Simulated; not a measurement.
# V2O8Mo, PBE +U: a self-consistent calculation at fixed positions

Program: an electronic-structure code (development build), plane waves with its own PAW datasets. The cell matches entry 1538319 of the Crystallography Open Database, at 0.963 times its volume per atom.

## Input

Lengths are in Å, energies in eV and positions fractional. Keys for the starting density, mixing and convergence are left out.

```yaml
crystal:
  lattice:
    - [9.57724368, 1.78709392, 0.0]
    - [9.57724368, -1.78709392, 0.0]
    - [0.0, 0.0, -4.07773365]
  atoms:
    - { symbol: V, position: [0.1866, 0.1866, 0.0246], spin: 2.0 }
    - { symbol: V, position: [0.8134, 0.8134, 0.0246], spin: 2.0 }
    - { symbol: O, position: [0.189, 0.189, 0.4823], spin: 0.0 }
    - { symbol: O, position: [0.811, 0.811, 0.4823], spin: 0.0 }
    - { symbol: O, position: [0.0961, 0.0961, 0.9064], spin: 0.0 }
    - { symbol: O, position: [0.9039, 0.9039, 0.9064], spin: 0.0 }
    - { symbol: Mo, position: [0.0, 0.0, 0.0284], spin: 2.0 }
    - { symbol: O, position: [0.7018, 0.7018, 0.8885], spin: 0.0 }
    - { symbol: O, position: [0.2982, 0.2982, 0.8885], spin: 0.0 }
    - { symbol: O, position: [0.0, 0.0, 0.4446], spin: 0.0 }
    - { symbol: O, position: [0.5, 0.5, 0.0704], spin: 0.0 }
kpoints:
  mp_grid: { grid: [5, 5, 5], shift: [0.5, 0.5, 0.5] }
magnetization:
  spin_polarized: true
scf:
  occupations: { method: gaussian, width: 0.2908 }
hamiltonian:
  pseudopotentials: { kind: paw }
  xc: pbe
  hubbard:
    projectors: all-electron-ortho-atomic
    sites: [{ species: V, l: d, u_eff: 2.86 }]
basis:
  ecutwfc: 420
```

## Result

- Free energy: -15313.9714 eV per cell, -1392.1792 eV per atom (its zero depends on the PAW datasets)
- Energy extrapolated to zero smearing: -15313.9517 eV per cell
- Valence electrons: 88
- k-points at the start of the run: 27
- Spin: collinear, with every site's spin moment under 0.01 μB

Electrons near each atom are the smooth valence density's integral over a sphere (radii in Å: V 1.40, O 0.95, Mo 1.40). The spheres may overlap, only waves up to 11 Å⁻¹ are summed, and the values aren't ionic charges.

| Atom | Electrons |
|---|---|
| V 1 | 13.20 |
| V 2 | 13.20 |
| O 3 | 5.50 |
| O 4 | 5.50 |
| O 5 | 5.73 |
| O 6 | 5.73 |
| Mo 7 | 14.46 |
| O 8 | 5.68 |
| O 9 | 5.68 |
| O 10 | 5.77 |
| O 11 | 5.93 |

Long-wave Fourier components of the smooth valence density, as the integral over the cell of the density times exp(-iG·r), in electrons:

| h k l | d, Å | Re | Im |
|---|---|---|---|
| 1 1 0 | 9.577 | -6.35 | 0.00 |
| 2 2 0 | 4.789 | 16.8 | 0.00 |
| 0 0 1 | 4.078 | 34.3 | 2.43 |
| 1 1 1 | 3.752 | -0.22 | -5.95 |
| 1 1 -1 | 3.752 | -0.22 | 5.95 |
| 0 1 0 | 3.514 | 24.1 | 0.00 |
| 1 0 0 | 3.514 | 24.1 | 0.00 |
| 3 3 0 | 3.192 | 29.6 | 0.00 |
| 1 2 0 | 3.119 | -11.0 | 0.00 |
| 2 1 0 | 3.119 | -11.0 | 0.00 |
| 2 2 1 | 3.105 | 3.54 | -6.68 |
| 2 2 -1 | 3.105 | 3.54 | 6.68 |
| 0 1 1 | 2.662 | 5.34 | -0.01 |
| 0 1 -1 | 2.662 | 5.34 | 0.01 |

This state isn't known to be the ground state.
